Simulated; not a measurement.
# O8V4, a composed functional: a self-consistent calculation at fixed positions

Program: an electronic-structure code (development build), plane waves with its own PAW datasets. The cell is strained, with displaced atoms. It was generated, and needn't be a real material.

## Input

Lengths are in Å, energies in eV and positions fractional. Keys for the starting density, mixing and convergence are left out.

```yaml
crystal:
  lattice:
    - [4.53079128, 2.87430128, -0.00317471]
    - [4.53264864, -2.87722865, 0.00010504]
    - [0.0252105, 0.0025715, -4.51659608]
  atoms:
    - { symbol: O, position: [0.11669866, 0.1276121, 0.21678725] }
    - { symbol: O, position: [0.88528528, 0.87389673, 0.773668] }
    - { symbol: V, position: [0.28121523, 0.72610865, 0.007833] }
    - { symbol: V, position: [0.71543406, 0.28220023, 0.99037756] }
    - { symbol: V, position: [0.25134316, 0.22659983, 0.47257522] }
    - { symbol: V, position: [0.76262924, 0.74120316, 0.4985366] }
    - { symbol: O, position: [0.37268359, 0.8868525, 0.68490032] }
    - { symbol: O, position: [0.10410562, 0.63851718, 0.26931379] }
    - { symbol: O, position: [0.63036429, 0.09716973, 0.29979233] }
    - { symbol: O, position: [0.875183, 0.39825656, 0.67863324] }
    - { symbol: O, position: [0.61622298, 0.58734727, 0.16698073] }
    - { symbol: O, position: [0.38444395, 0.3809727, 0.81331836] }
kpoints:
  mp_grid: { grid: [4, 4, 4], shift: [0.0, 0.5, 0.0] }
magnetization:
  spin_polarized: false
scf:
  occupations: { method: fermi_dirac }
  lower_state_search: "off"
hamiltonian:
  pseudopotentials: { kind: paw }
  xc: { exchange: r2scan, correlation: pbe }
basis:
  ecutwfc: 500
```

## Result

- Free energy: -16224.4101 eV per cell, -1352.0342 eV per atom (its zero depends on the PAW datasets)
- Energy extrapolated to zero smearing: -16224.3270 eV per cell
- Valence electrons: 100
- k-points at the start of the run: 32
- Spin: not polarised

Electrons near each atom are the smooth valence density's integral over a sphere (radii in Å: O 0.95, V 1.40). The spheres may overlap, only waves up to 11 Å⁻¹ are summed, and the values aren't ionic charges.

| Atom | Electrons |
|---|---|
| O 1 | 5.91 |
| O 2 | 5.76 |
| V 3 | 13.97 |
| V 4 | 13.87 |
| V 5 | 13.85 |
| V 6 | 13.63 |
| O 7 | 5.80 |
| O 8 | 5.84 |
| O 9 | 5.79 |
| O 10 | 5.81 |
| O 11 | 5.96 |
| O 12 | 5.82 |

Long-wave Fourier components of the smooth valence density, as its integral over the cell times exp(-iG·r), in electrons:

| h k l | d, Å | Re | Im |
|---|---|---|---|
| 0 1 0 | 4.858 | -3.05 | 0.66 |
| 1 0 0 | 4.855 | -2.93 | 0.49 |
| 1 1 0 | 4.532 | 0.55 | -1.20 |
| 0 0 1 | 4.517 | 0.01 | -1.95 |
| 1 0 1 | 3.314 | -8.16 | -1.61 |
| 0 1 1 | 3.311 | -8.09 | -0.61 |
| 0 1 -1 | 3.304 | -5.44 | 0.80 |
| 1 0 -1 | 3.300 | -3.40 | -0.04 |
| 1 1 1 | 3.208 | 35.2 | 2.84 |
| 1 1 -1 | 3.190 | 35.1 | 0.99 |
| 1 -1 0 | 2.876 | 1.08 | -4.83 |
| 1 2 0 | 2.675 | -6.94 | 1.90 |
| 2 1 0 | 2.674 | -6.98 | 0.36 |
| 0 2 0 | 2.429 | -22.2 | -1.64 |

This state isn't known to be the ground state.
